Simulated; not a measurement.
# CuF3, r2SCAN: a self-consistent calculation at fixed positions

Program: an electronic-structure code (development build), plane waves with its own PAW datasets. The cell is a known structure type with other elements put in, at an estimated volume. It was generated, and needn't be a real material.

## Input

Lengths are in Å, energies in eV and positions fractional. Keys for the starting density, mixing and convergence are left out.

```yaml
crystal:
  lattice:
    - [3.69080692, 0.0, 0.0]
    - [0.0, 3.69080692, 0.0]
    - [0.0, 0.0, 3.69080692]
  atoms:
    - { symbol: Cu, position: [0.0, 0.0, 0.0], spin: 2.0 }
    - { symbol: F, position: [0.5, 0.0, 0.0] }
    - { symbol: F, position: [0.0, 0.5, 0.0] }
    - { symbol: F, position: [0.0, 0.0, 0.5] }
kpoints:
  mp_grid: { grid: [5, 5, 5], shift: [0.5, 0.5, 0.5] }
magnetization:
  spin_polarized: true
scf:
  occupations: { method: fermi_dirac }
hamiltonian:
  pseudopotentials: { kind: paw }
  xc: r2scan
basis:
  ecutwfc: 500
```

## Result

- Free energy: -9057.9915 eV per cell, -2264.4979 eV per atom (its zero depends on the PAW datasets)
- Energy extrapolated to zero smearing: -9057.9790 eV per cell
- Valence electrons: 40
- k-points at the start of the run: 10
- Spin: collinear, with every site's spin moment under 0.01 μB

Electrons near each atom are the smooth valence density's integral over a sphere (radii in Å: Cu 1.40, F 0.96). The spheres may overlap, only waves up to 11 Å⁻¹ are summed, and the values aren't ionic charges.

| Atom | Electrons |
|---|---|
| Cu 1 | 19.99 |
| F 2 | 6.74 |
| F 3 | 6.74 |
| F 4 | 6.74 |

Long-wave Fourier components of the smooth valence density, as its integral over the cell times exp(-iG·r), in electrons:

| h k l | d, Å | Re | Im |
|---|---|---|---|
| 0 0 1 | 3.691 | 21.3 | 0.00 |
| 0 1 0 | 3.691 | 21.3 | 0.00 |
| 1 0 0 | 3.691 | 21.3 | 0.00 |
| 0 1 1 | 2.610 | 8.28 | 0.00 |
| 0 1 -1 | 2.610 | 8.28 | 0.00 |
| 1 0 1 | 2.610 | 8.28 | 0.00 |
| 1 0 -1 | 2.610 | 8.28 | 0.00 |
| 1 1 0 | 2.610 | 8.28 | 0.00 |
| 1 -1 0 | 2.610 | 8.28 | 0.00 |
| 1 1 1 | 2.131 | -0.89 | 0.00 |
| 1 1 -1 | 2.131 | -0.89 | 0.00 |
| 1 -1 1 | 2.131 | -0.89 | 0.00 |
| 1 -1 -1 | 2.131 | -0.89 | 0.00 |
| 0 0 2 | 1.845 | 21.5 | 0.00 |

This state isn't known to be the ground state.
